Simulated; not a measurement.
# Mg4Si4Ce2, r2SCAN +U: a self-consistent calculation at fixed positions

Program: an electronic-structure code (development build), plane waves with its own PAW datasets. The cell matches entry 1528260 of the Crystallography Open Database, at 0.991 times its volume per atom.

## Input

Lengths are in Å, energies in eV and positions fractional. Keys for the starting density, mixing and convergence are left out.

```yaml
crystal:
  lattice:
    - [4.23775758, 4.23775758, 0.0]
    - [0.0, 4.23775758, 5.74839352]
    - [4.23775758, 0.0, 5.74839352]
  atoms:
    - { symbol: Mg, position: [0.0, 0.5, 0.0], spin: 0.0 }
    - { symbol: Mg, position: [0.5, 0.0, 0.5], spin: 0.0 }
    - { symbol: Mg, position: [0.0, 0.0, 0.5], spin: 0.0 }
    - { symbol: Mg, position: [0.5, 0.5, 0.0], spin: 0.0 }
    - { symbol: Si, position: [0.38, 0.12, 0.12], spin: 0.0 }
    - { symbol: Si, position: [0.88, 0.62, 0.62], spin: 0.0 }
    - { symbol: Si, position: [0.12, 0.38, 0.38], spin: 0.0 }
    - { symbol: Si, position: [0.62, 0.88, 0.88], spin: 0.0 }
    - { symbol: Ce, position: [0.0, 0.0, 0.0], spin: 1.0 }
    - { symbol: Ce, position: [0.5, 0.5, 0.5], spin: 1.0 }
kpoints:
  mp_grid: { grid: [4, 4, 4], shift: [0.0, 0.5, 0.5] }
magnetization:
  spin_polarized: true
scf:
  occupations: { method: fermi_dirac }
hamiltonian:
  pseudopotentials: { kind: paw }
  xc: r2scan
  hubbard:
    projectors: all-electron-ortho-atomic
    sites: [{ species: Ce, l: f, u_eff: 4.5 }]
basis:
  ecutwfc: 500
```

## Result

- Free energy: -23443.9688 eV per cell, -2344.3969 eV per atom (its zero depends on the PAW datasets)
- Energy extrapolated to zero smearing: -23443.8984 eV per cell
- Valence electrons: 80
- k-points at the start of the run: 32 (the crystal's symmetry wasn't imposed)
- Spin: collinear
- Total spin moment of the cell: about 2.2 μB

Electrons near each atom are the smooth valence density's integral over a sphere (radii in Å: Mg 1.40, Si 1.40, Ce 1.40). The spheres may overlap, only waves up to 11 Å⁻¹ are summed, and the values aren't ionic charges. The spin moments are the program's own, from other spheres that don't overlap.

| Atom | Electrons | Spin moment, μB |
|---|---|---|
| Mg 1 | 9.23 | 0.00 |
| Mg 2 | 9.23 | 0.00 |
| Mg 3 | 9.23 | 0.00 |
| Mg 4 | 9.23 | 0.00 |
| Si 5 | 3.37 | -0.01 |
| Si 6 | 3.37 | 0.00 |
| Si 7 | 3.37 | 0.00 |
| Si 8 | 3.37 | -0.01 |
| Ce 9 | 9.25 | 1.03 |
| Ce 10 | 9.25 | 1.03 |

Long-wave Fourier components of the smooth valence density, as its integral over the cell times exp(-iG·r), in electrons:

| h k l | d, Å | Re | Im |
|---|---|---|---|
| 0 1 1 | 5.748 | -16.8 | 0.00 |
| 1 0 1 | 4.238 | 5.43 | 0.00 |
| 1 1 0 | 4.238 | 5.43 | 0.00 |
| 1 0 -1 | 3.411 | 10.7 | 0.00 |
| 1 1 2 | 3.411 | 10.7 | 0.00 |
| 1 -1 0 | 3.411 | 10.7 | 0.00 |
| 1 2 1 | 3.411 | 10.7 | 0.00 |
| 0 1 -1 | 2.997 | -15.1 | 0.00 |
| 2 1 1 | 2.997 | -15.1 | 0.00 |
| 0 2 2 | 2.874 | 32.1 | 0.00 |
| 0 0 2 | 2.657 | 34.1 | 0.00 |
| 0 2 0 | 2.657 | 34.1 | 0.00 |
| 2 0 0 | 2.657 | 34.1 | 0.00 |
| 2 2 2 | 2.657 | 34.1 | 0.00 |

This state isn't known to be the ground state. An open f shell has many self-consistent states, and a run often ends in a higher one.
